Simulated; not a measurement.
# Si2Zn2Li4, r2SCAN: a self-consistent calculation at fixed positions

Program: an electronic-structure code (development build), plane waves with its own PAW datasets. The cell is a known structure type with other elements put in, at an estimated volume. It was generated, and needn't be a real material.

## Input

Lengths are in Å, energies in eV and positions fractional. Keys for the starting density, mixing and convergence are left out.

```yaml
crystal:
  lattice:
    - [4.089388, 3.30089, 0.0]
    - [4.089388, -3.30089, 0.0]
    - [0.0, 0.0, -4.893813]
  atoms:
    - { symbol: Si, position: [0.76858, 0.23142, 0.75] }
    - { symbol: Si, position: [0.23142, 0.76858, 0.25] }
    - { symbol: Zn, position: [0.5, 0.5, 0.0] }
    - { symbol: Zn, position: [0.5, 0.5, 0.5] }
    - { symbol: Li, position: [0.31534, 0.03424, 0.75] }
    - { symbol: Li, position: [0.68466, 0.96576, 0.25] }
    - { symbol: Li, position: [0.03424, 0.31534, 0.25] }
    - { symbol: Li, position: [0.96576, 0.68466, 0.75] }
kpoints:
  mp_grid: { grid: [4, 4, 4], shift: [0.5, 0.5, 0.0] }
magnetization:
  spin_polarized: false
scf:
  occupations: { method: fermi_dirac }
  lower_state_search: "off"
hamiltonian:
  pseudopotentials: { kind: paw }
  xc: r2scan
basis:
  ecutwfc: 500
```

## Result

- Free energy: -8750.8498 eV per cell, -1093.8562 eV per atom (its zero depends on the PAW datasets)
- Energy extrapolated to zero smearing: -8750.8344 eV per cell
- Valence electrons: 44
- k-points at the start of the run: 18
- Spin: not polarised

Electrons near each atom are the smooth valence density's integral over a sphere (radii in Å: Si 1.40, Zn 1.40, Li 1.40). The spheres may overlap, only waves up to 11 Å⁻¹ are summed, and the values aren't ionic charges.

| Atom | Electrons |
|---|---|
| Si 1 | 3.58 |
| Si 2 | 3.58 |
| Zn 3 | 11.83 |
| Zn 4 | 11.83 |
| Li 5 | 2.59 |
| Li 6 | 2.59 |
| Li 7 | 2.59 |
| Li 8 | 2.59 |

Long-wave Fourier components of the smooth valence density, as its integral over the cell times exp(-iG·r), in electrons:

| h k l | d, Å | Re | Im |
|---|---|---|---|
| 0 1 0 | 5.137 | -17.5 | 0.00 |
| 1 0 0 | 5.137 | -17.5 | 0.00 |
| 1 1 0 | 4.089 | 18.7 | 0.00 |
| 0 1 1 | 3.543 | 0.51 | 0.00 |
| 0 1 -1 | 3.543 | -0.51 | 0.00 |
| 1 0 1 | 3.543 | -0.51 | 0.00 |
| 1 0 -1 | 3.543 | 0.51 | 0.00 |
| 1 -1 0 | 3.301 | 13.3 | 0.00 |
| 1 -1 1 | 2.737 | 6.63 | 0.00 |
| 1 -1 -1 | 2.737 | -6.63 | 0.00 |
| 0 2 0 | 2.568 | 15.0 | 0.00 |
| 2 0 0 | 2.568 | 15.0 | 0.00 |
| 1 2 0 | 2.520 | -19.3 | 0.00 |
| 2 1 0 | 2.520 | -19.3 | 0.00 |

This state isn't known to be the ground state.
